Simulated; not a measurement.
# Lu2Cl2O4H4, a composed functional: a self-consistent calculation at fixed positions

Program: an electronic-structure code (development build), plane waves with its own PAW datasets. The cell is strained, with displaced atoms. It was generated, and needn't be a real material.

## Input

Lengths are in Å, energies in eV and positions fractional. Keys for the starting density, mixing and convergence are left out.

```yaml
crystal:
  lattice:
    - [5.865604, -0.022148, 0.003967]
    - [-0.012583, 3.485581, -0.059404]
    - [-1.595489, -0.101001, 6.094532]
  atoms:
    - { symbol: Lu, position: [0.272778, 0.249526, 0.115478] }
    - { symbol: Lu, position: [0.714377, 0.715839, 0.896867] }
    - { symbol: Cl, position: [0.231262, 0.752626, 0.411542] }
    - { symbol: Cl, position: [0.760262, 0.2481, 0.575928] }
    - { symbol: O, position: [0.097901, 0.7549, 0.89733] }
    - { symbol: O, position: [0.905593, 0.252225, 0.105939] }
    - { symbol: H, position: [0.131188, 0.759021, 0.770991] }
    - { symbol: H, position: [0.87372, 0.260575, 0.242374] }
    - { symbol: O, position: [0.533214, 0.739862, 0.149304] }
    - { symbol: O, position: [0.47164, 0.269644, 0.833897] }
    - { symbol: H, position: [0.652317, 0.735977, 0.298118] }
    - { symbol: H, position: [0.353891, 0.246033, 0.699089] }
kpoints:
  mp_grid: { grid: [3, 5, 3], shift: [0.0, 0.5, 0.0] }
magnetization:
  spin_polarized: false
scf:
  occupations: { method: gaussian, width: 0.0372 }
  lower_state_search: "off"
hamiltonian:
  pseudopotentials: { kind: paw }
  xc: { exchange: r2scan, correlation: pbesol }
basis:
  ecutwfc: 500
```

## Result

- Free energy: -34044.0365 eV per cell, -2837.0030 eV per atom (its zero depends on the PAW datasets)
- Energy extrapolated to zero smearing: -34044.0365 eV per cell
- Valence electrons: 92
- k-points at the start of the run: 23
- Spin: not polarised

Electrons near each atom are the smooth valence density's integral over a sphere (radii in Å: Lu 1.40, Cl 1.28, O 0.95, H 0.66). The spheres may overlap, only waves up to 11 Å⁻¹ are summed, and the values aren't ionic charges.

| Atom | Electrons |
|---|---|
| Lu 1 | 23.08 |
| Lu 2 | 23.19 |
| Cl 3 | 6.39 |
| Cl 4 | 6.36 |
| O 5 | 6.08 |
| O 6 | 6.05 |
| H 7 | 1.37 |
| H 8 | 1.18 |
| O 9 | 5.97 |
| O 10 | 6.03 |
| H 11 | 0.93 |
| H 12 | 1.10 |

Long-wave Fourier components of the smooth valence density, as its integral over the cell times exp(-iG·r), in electrons:

| h k l | d, Å | Re | Im |
|---|---|---|---|
| 0 0 1 | 6.093 | 38.9 | -1.50 |
| 1 0 0 | 5.675 | -8.52 | -0.21 |
| 1 0 -1 | 4.802 | 18.6 | 2.03 |
| 1 0 1 | 3.711 | -26.1 | -0.83 |
| 0 1 0 | 3.484 | -4.68 | -0.39 |
| 0 1 -1 | 3.071 | 12.8 | 3.55 |
| 0 0 2 | 3.046 | 7.42 | -0.58 |
| 1 0 -2 | 3.021 | 24.9 | 3.74 |
| 1 -1 0 | 2.990 | 24.7 | -2.69 |
| 0 1 1 | 2.980 | -19.3 | -1.07 |
| 1 1 0 | 2.948 | -21.1 | -4.86 |
| 2 0 -1 | 2.864 | -20.7 | -4.37 |
| 1 1 -1 | 2.839 | -19.3 | -6.48 |
| 2 0 0 | 2.837 | -26.4 | -3.15 |

This state isn't known to be the ground state.
